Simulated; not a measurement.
# Dy2Cl2B4H4, PBE: a self-consistent calculation at fixed positions

Program: an electronic-structure code (development build), plane waves with its own PAW datasets. The cell is a known structure type with other elements put in, then strained and with its atoms displaced. It was generated, and needn't be a real material.

## Input

Lengths are in Å, energies in eV and positions fractional. Keys for the starting density, mixing and convergence are left out.

```yaml
crystal:
  lattice:
    - [5.818369, -0.068115, 0.112325]
    - [-0.040093, 3.518886, -0.006996]
    - [-1.809416, 0.010444, 6.054071]
  atoms:
    - { symbol: Dy, position: [0.294319, 0.256707, 0.119189] }
    - { symbol: Dy, position: [0.719596, 0.760029, 0.885595] }
    - { symbol: Cl, position: [0.236698, 0.739353, 0.434749] }
    - { symbol: Cl, position: [0.758687, 0.251072, 0.570772] }
    - { symbol: B, position: [0.105439, 0.753133, 0.908203] }
    - { symbol: B, position: [0.899142, 0.249267, 0.08773] }
    - { symbol: H, position: [0.125167, 0.744558, 0.770889] }
    - { symbol: H, position: [0.878575, 0.252954, 0.234843] }
    - { symbol: B, position: [0.555913, 0.751912, 0.160447] }
    - { symbol: B, position: [0.446674, 0.251793, 0.838195] }
    - { symbol: H, position: [0.668189, 0.747799, 0.301463] }
    - { symbol: H, position: [0.333315, 0.244678, 0.698239] }
kpoints:
  mp_grid: { grid: [3, 5, 3], shift: [0.5, 0.0, 0.5] }
magnetization:
  spin_polarized: false
scf:
  occupations: { method: fermi_dirac }
  lower_state_search: "off"
hamiltonian:
  pseudopotentials: { kind: paw }
  xc: pbe
basis:
  ecutwfc: 420
```

## Result

- Free energy: -24038.2526 eV per cell, -2003.1877 eV per atom (its zero depends on the PAW datasets)
- Energy extrapolated to zero smearing: -24037.7235 eV per cell
- Valence electrons: 70
- k-points at the start of the run: 23
- Spin: not polarised

Electrons near each atom are the smooth valence density's integral over a sphere (radii in Å: Dy 1.40, Cl 1.28, B 1.15, H 0.66). The spheres may overlap, only waves up to 11 Å⁻¹ are summed, and the values aren't ionic charges.

| Atom | Electrons |
|---|---|
| Dy 1 | 18.59 |
| Dy 2 | 18.63 |
| Cl 3 | 6.23 |
| Cl 4 | 6.24 |
| B 5 | 3.32 |
| B 6 | 3.27 |
| H 7 | 1.05 |
| H 8 | 0.98 |
| B 9 | 3.28 |
| B 10 | 3.24 |
| H 11 | 0.99 |
| H 12 | 1.00 |

Long-wave Fourier components of the smooth valence density, as its integral over the cell times exp(-iG·r), in electrons:

| h k l | d, Å | Re | Im |
|---|---|---|---|
| 0 0 1 | 6.088 | 21.7 | -0.14 |
| 1 0 0 | 5.606 | -7.41 | 0.32 |
| 1 0 -1 | 4.816 | 15.2 | -0.32 |
| 1 0 1 | 3.664 | -22.5 | 1.39 |
| 0 1 -1 | 3.050 | 13.7 | -0.77 |
| 0 0 2 | 3.044 | 5.30 | -0.18 |
| 0 1 1 | 3.042 | -12.7 | 1.21 |
| 1 0 -2 | 3.038 | 18.9 | -0.61 |
| 1 -1 0 | 3.011 | 16.9 | 0.34 |
| 1 1 0 | 2.949 | -16.7 | 2.61 |
| 1 -1 -1 | 2.865 | 21.4 | 0.62 |
| 2 0 -1 | 2.853 | -15.4 | 1.97 |
| 1 1 -1 | 2.818 | -20.9 | 1.25 |
| 2 0 0 | 2.803 | -25.5 | 1.63 |

This state isn't known to be the ground state.
